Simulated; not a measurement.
# Ag4Rb2, r2SCAN: a self-consistent calculation at fixed positions

Program: an electronic-structure code (development build), plane waves with its own PAW datasets. The cell is disordered. It was generated, and needn't be a real material.

## Input

Lengths are in Å, energies in eV and positions fractional. Keys for the starting density, mixing and convergence are left out.

```yaml
crystal:
  lattice:
    - [5.33442, 0.594948, 1.155504]
    - [0.013988, 6.759966, -0.552133]
    - [0.406211, -0.650102, 5.382602]
  atoms:
    - { symbol: Ag, position: [0.748857, 0.343845, 0.783772] }
    - { symbol: Ag, position: [0.630907, 0.447763, 0.337091] }
    - { symbol: Ag, position: [0.322077, 0.211331, 0.093936] }
    - { symbol: Ag, position: [0.060757, 0.56453, 0.482249] }
    - { symbol: Rb, position: [0.630301, 0.944274, 0.419508] }
    - { symbol: Rb, position: [0.280578, 0.727667, 0.96197] }
kpoints:
  mp_grid: { grid: [4, 3, 4], shift: [0.0, 0.0, 0.0] }
magnetization:
  spin_polarized: false
scf:
  occupations: { method: gaussian, width: 0.2735 }
  lower_state_search: "off"
hamiltonian:
  pseudopotentials: { kind: paw }
  xc: r2scan
basis:
  ecutwfc: 500
```

## Result

- Free energy: -36969.9707 eV per cell, -6161.6618 eV per atom (its zero depends on the PAW datasets)
- Energy extrapolated to zero smearing: -36969.9275 eV per cell
- Valence electrons: 94
- k-points at the start of the run: 26
- Spin: not polarised

Electrons near each atom are the smooth valence density's integral over a sphere (radii in Å: Ag 1.40, Rb 1.40). The spheres may overlap, only waves up to 11 Å⁻¹ are summed, and the values aren't ionic charges.

| Atom | Electrons |
|---|---|
| Ag 1 | 18.00 |
| Ag 2 | 18.03 |
| Ag 3 | 18.01 |
| Ag 4 | 18.04 |
| Rb 5 | 7.48 |
| Rb 6 | 7.50 |

Long-wave Fourier components of the smooth valence density, as its integral over the cell times exp(-iG·r), in electrons:

| h k l | d, Å | Re | Im |
|---|---|---|---|
| 0 1 0 | 6.566 | -32.0 | -20.3 |
| 1 0 0 | 5.226 | -9.07 | 5.89 |
| 0 0 1 | 5.093 | -7.13 | -10.5 |
| 0 1 -1 | 4.576 | 17.5 | -15.8 |
| 1 1 0 | 4.438 | 1.14 | 0.72 |
| 1 0 1 | 4.339 | -22.4 | -5.12 |
| 1 -1 0 | 3.811 | -16.6 | -24.7 |
| 1 -1 1 | 3.744 | 8.36 | -26.2 |
| 0 1 1 | 3.633 | 16.7 | -13.1 |
| 1 1 1 | 3.508 | 8.81 | 5.11 |
| 0 2 0 | 3.283 | 1.98 | 6.10 |
| 1 0 -1 | 3.207 | -1.32 | -25.2 |
| 1 1 -1 | 3.204 | -2.68 | -19.4 |
| 0 2 -1 | 3.111 | -23.9 | 9.92 |

This state isn't known to be the ground state.
